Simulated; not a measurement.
# PtCoF6, r2SCAN: a self-consistent calculation at fixed positions

Program: an electronic-structure code (development build), plane waves with its own PAW datasets. The cell is strained, with displaced atoms. It was generated, and needn't be a real material.

## Input

Lengths are in Å, energies in eV and positions fractional. Keys for the starting density, mixing and convergence are left out.

```yaml
crystal:
  lattice:
    - [4.942105, 0.002555, -0.014414]
    - [-2.46884, 4.211927, -0.001918]
    - [-0.014746, -2.8185, 4.542879]
  atoms:
    - { symbol: Pt, position: [0.005027, 0.012378, 0.001507] }
    - { symbol: Co, position: [0.500315, 0.004525, 0.486344] }
    - { symbol: F, position: [0.256244, 0.902496, 0.777542] }
    - { symbol: F, position: [0.848645, 0.108342, 0.775083] }
    - { symbol: F, position: [0.620897, 0.494887, 0.740765] }
    - { symbol: F, position: [0.781134, 0.143062, 0.248887] }
    - { symbol: F, position: [0.109509, 0.890922, 0.239411] }
    - { symbol: F, position: [0.350901, 0.478222, 0.248109] }
kpoints:
  mp_grid: { grid: [5, 5, 4], shift: [0.0, 0.0, 0.0] }
magnetization:
  spin_polarized: true
scf:
  occupations: { method: fermi_dirac }
hamiltonian:
  pseudopotentials: { kind: paw }
  xc: r2scan
basis:
  ecutwfc: 500
```

## Result

- Free energy: -22522.2353 eV per cell, -2815.2794 eV per atom (its zero depends on the PAW datasets)
- Energy extrapolated to zero smearing: -22522.2351 eV per cell
- Valence electrons: 77
- k-points at the start of the run: 51
- Spin: collinear
- Total spin moment of the cell: about 3.0 μB

Electrons near each atom are the smooth valence density's integral over a sphere (radii in Å: Pt 1.40, Co 1.39, F 0.96). The spheres may overlap, only waves up to 11 Å⁻¹ are summed, and the values aren't ionic charges. The spin moments are the program's own, from other spheres that don't overlap.

| Atom | Electrons | Spin moment, μB |
|---|---|---|
| Pt 1 | 18.89 | 0.03 |
| Co 2 | 16.76 | 2.52 |
| F 3 | 6.84 | 0.03 |
| F 4 | 6.91 | 0.03 |
| F 5 | 6.80 | 0.05 |
| F 6 | 6.86 | 0.03 |
| F 7 | 6.88 | 0.04 |
| F 8 | 6.89 | 0.03 |

Long-wave Fourier components of the smooth valence density, as the integral over the cell of the density times exp(-iG·r), in electrons:

| h k l | d, Å | Re | Im |
|---|---|---|---|
| 0 0 1 | 4.537 | 1.73 | -1.48 |
| 1 -1 0 | 4.070 | 0.85 | 0.15 |
| 1 0 0 | 4.061 | 0.32 | -0.09 |
| 0 1 -1 | 4.030 | 2.63 | -0.10 |
| 1 0 -1 | 3.626 | 32.2 | 1.14 |
| 1 -1 1 | 3.607 | 30.5 | 0.80 |
| 0 1 0 | 3.575 | 31.2 | -3.53 |
| 1 -1 -1 | 2.663 | 15.3 | 0.89 |
| 0 1 -2 | 2.653 | 15.8 | -3.75 |
| 1 0 1 | 2.651 | 17.0 | -2.91 |
| 2 -1 0 | 2.471 | 6.23 | -0.49 |
| 1 1 -1 | 2.443 | 8.61 | -1.77 |
| 1 -2 1 | 2.441 | 5.25 | 2.18 |
| 1 0 -2 | 2.302 | -3.71 | 0.74 |

This state isn't known to be the ground state.
